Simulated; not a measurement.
# F4Mg4Ni4S4, PBE +U: a self-consistent calculation at fixed positions

Program: an electronic-structure code (development build), plane waves with its own PAW datasets. The cell is a known structure type with other elements put in, then strained and with its atoms displaced. It was generated, and needn't be a real material.

## Input

Lengths are in Å, energies in eV and positions fractional. Keys for the starting density, mixing and convergence are left out.

```yaml
crystal:
  lattice:
    - [7.406155, -0.092557, 0.094286]
    - [-0.046278, 3.648466, -0.039405]
    - [0.103168, -0.086233, 7.918198]
  atoms:
    - { symbol: F, position: [0.11417, 0.757286, 0.496248] }
    - { symbol: F, position: [0.592667, 0.776253, 0.514048] }
    - { symbol: F, position: [0.384196, 0.245424, 0.469232] }
    - { symbol: F, position: [0.857038, 0.280808, 0.483943] }
    - { symbol: Mg, position: [0.115731, 0.228812, 0.180928] }
    - { symbol: Mg, position: [0.59177, 0.226359, 0.181822] }
    - { symbol: Mg, position: [0.371115, 0.746057, 0.815647] }
    - { symbol: Mg, position: [0.874822, 0.71434, 0.83688] }
    - { symbol: Ni, position: [0.125834, 0.705411, 0.994175], spin: 2.0 }
    - { symbol: Ni, position: [0.609063, 0.802575, 0.017293], spin: 2.0 }
    - { symbol: Ni, position: [0.381242, 0.271882, 0.998677], spin: 2.0 }
    - { symbol: Ni, position: [0.857673, 0.25996, 0.995669], spin: 2.0 }
    - { symbol: S, position: [0.119688, 0.244902, 0.655011] }
    - { symbol: S, position: [0.647527, 0.247576, 0.65316] }
    - { symbol: S, position: [0.363051, 0.740842, 0.322834] }
    - { symbol: S, position: [0.870872, 0.713284, 0.346007] }
kpoints:
  mp_grid: { grid: [3, 5, 3], shift: [0.5, 0.5, 0.5] }
magnetization:
  spin_polarized: true
scf:
  occupations: { method: gaussian, width: 0.0432 }
hamiltonian:
  pseudopotentials: { kind: paw }
  xc: pbe
  hubbard:
    sites: [{ species: Ni, l: d, u_eff: 6.46 }]
    projectors: all-electron-ortho-atomic
basis:
  ecutwfc: 420
```

## Result

- Free energy: -37871.7888 eV per cell, -2366.9868 eV per atom (its zero depends on the PAW datasets)
- Energy extrapolated to zero smearing: -37871.7848 eV per cell
- Valence electrons: 164
- k-points at the start of the run: 23
- Spin: collinear
- Total spin moment of the cell: about 2.5 μB

Electrons near each atom are the smooth valence density's integral over a sphere (radii in Å: F 0.96, Mg 1.40, Ni 1.38, S 1.32). The spheres may overlap, only waves up to 11 Å⁻¹ are summed, and the values aren't ionic charges. The spin moments are the program's own, from other spheres that don't overlap.

| Atom | Electrons | Spin moment, μB |
|---|---|---|
| F 1 | 6.63 | 0.00 |
| F 2 | 6.64 | 0.04 |
| F 3 | 6.64 | 0.07 |
| F 4 | 6.67 | 0.01 |
| Mg 5 | 9.22 | 0.00 |
| Mg 6 | 9.72 | 0.00 |
| Mg 7 | 9.26 | 0.00 |
| Mg 8 | 9.50 | 0.00 |
| Ni 9 | 17.86 | 0.03 |
| Ni 10 | 18.01 | 0.05 |
| Ni 11 | 17.71 | 0.92 |
| Ni 12 | 17.64 | 0.91 |
| S 13 | 5.00 | 0.01 |
| S 14 | 5.07 | 0.06 |
| S 15 | 5.07 | 0.11 |
| S 16 | 5.12 | 0.02 |

Long-wave Fourier components of the smooth valence density, as its integral over the cell times exp(-iG·r), in electrons:

| h k l | d, Å | Re | Im |
|---|---|---|---|
| 0 0 1 | 7.915 | 47.0 | -2.97 |
| 1 0 0 | 7.403 | -4.28 | -0.41 |
| 1 0 1 | 5.476 | -2.53 | 2.87 |
| 1 0 -1 | 5.339 | -1.23 | -3.24 |
| 0 0 2 | 3.958 | 58.4 | 1.84 |
| 2 0 0 | 3.701 | 5.55 | 0.68 |
| 0 1 0 | 3.647 | -2.51 | -0.97 |
| 1 0 2 | 3.527 | 0.75 | 7.78 |
| 1 0 -2 | 3.454 | -3.71 | -2.44 |
| 2 0 1 | 3.386 | -14.9 | -3.41 |
| 0 1 -1 | 3.339 | 14.3 | 3.08 |
| 2 0 -1 | 3.321 | 15.8 | 4.76 |
| 1 -1 0 | 3.304 | -12.1 | 2.92 |
| 0 1 1 | 3.286 | -18.6 | -3.26 |

This state isn't known to be the ground state.
